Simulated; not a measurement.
# Rb4Te3Au4, r2SCAN: a self-consistent calculation at fixed positions

Program: an electronic-structure code (development build), plane waves with its own PAW datasets. The cell is a crystal's, with a point defect. It was generated, and needn't be a real material.

## Input

Lengths are in Å, energies in eV and positions fractional. Keys for the starting density, mixing and convergence are left out.

```yaml
crystal:
  lattice:
    - [7.092009, 3.853775, -0.017277]
    - [-2.429912, 3.967931, -0.051552]
    - [4.798948, -0.167095, 11.011671]
  atoms:
    - { symbol: Rb, position: [0.983747, 0.997899, 0.019688] }
    - { symbol: Rb, position: [0.491941, 0.446663, 0.007739] }
    - { symbol: Rb, position: [0.286298, 0.735368, 0.534488] }
    - { symbol: Rb, position: [0.775413, 0.282479, 0.489927] }
    - { symbol: Te, position: [0.799507, 0.881357, 0.715642] }
    - { symbol: Te, position: [0.248962, 0.168551, 0.232771] }
    - { symbol: Te, position: [0.719152, 0.686697, 0.261341] }
    - { symbol: Au, position: [0.04874, 0.593752, 0.255561] }
    - { symbol: Au, position: [0.552433, 0.0604, 0.242569] }
    - { symbol: Au, position: [0.516262, 0.809582, 0.729576] }
    - { symbol: Au, position: [0.947124, 0.374606, 0.757413] }
kpoints:
  mp_grid: { grid: [3, 4, 2], shift: [0.5, 0.0, 0.5] }
magnetization:
  spin_polarized: false
scf:
  occupations: { method: gaussian, width: 0.0545 }
  lower_state_search: "off"
hamiltonian:
  pseudopotentials: { kind: paw }
  xc: r2scan
basis:
  ecutwfc: 500
```

## Result

- Free energy: -86753.9702 eV per cell, -7886.7246 eV per atom (its zero depends on the PAW datasets)
- Energy extrapolated to zero smearing: -86753.9702 eV per cell
- Valence electrons: 160
- k-points at the start of the run: 12
- Spin: not polarised

Electrons near each atom are the smooth valence density's integral over a sphere (radii in Å: Rb 1.40, Te 1.40, Au 1.40). The spheres may overlap, only waves up to 11 Å⁻¹ are summed, and the values aren't ionic charges.

| Atom | Electrons |
|---|---|
| Rb 1 | 7.45 |
| Rb 2 | 7.47 |
| Rb 3 | 7.45 |
| Rb 4 | 7.48 |
| Te 5 | 14.47 |
| Te 6 | 14.27 |
| Te 7 | 14.35 |
| Au 8 | 17.90 |
| Au 9 | 18.07 |
| Au 10 | 18.07 |
| Au 11 | 17.85 |

Long-wave Fourier components of the smooth valence density, as its integral over the cell times exp(-iG·r), in electrons:

| h k l | d, Å | Re | Im |
|---|---|---|---|
| 0 0 1 | 10.992 | -3.88 | -15.7 |
| 1 0 0 | 7.580 | 0.52 | 22.0 |
| 1 0 1 | 7.556 | -17.4 | 0.20 |
| 0 0 2 | 5.496 | -77.3 | -13.9 |
| 1 0 -1 | 5.436 | 18.4 | -9.33 |
| 1 0 2 | 5.409 | -3.73 | -11.8 |
| 0 1 -1 | 4.566 | 10.8 | -8.98 |
| 0 1 0 | 4.526 | 5.10 | 13.4 |
| 1 -1 1 | 4.118 | -19.5 | -7.77 |
| 2 0 1 | 4.030 | -12.8 | 10.7 |
| 0 1 -2 | 3.963 | -12.2 | -4.73 |
| 1 1 0 | 3.938 | -35.5 | -6.89 |
| 0 1 1 | 3.886 | -7.97 | -7.64 |
| 1 -1 2 | 3.878 | 19.7 | -16.9 |

This state isn't known to be the ground state.
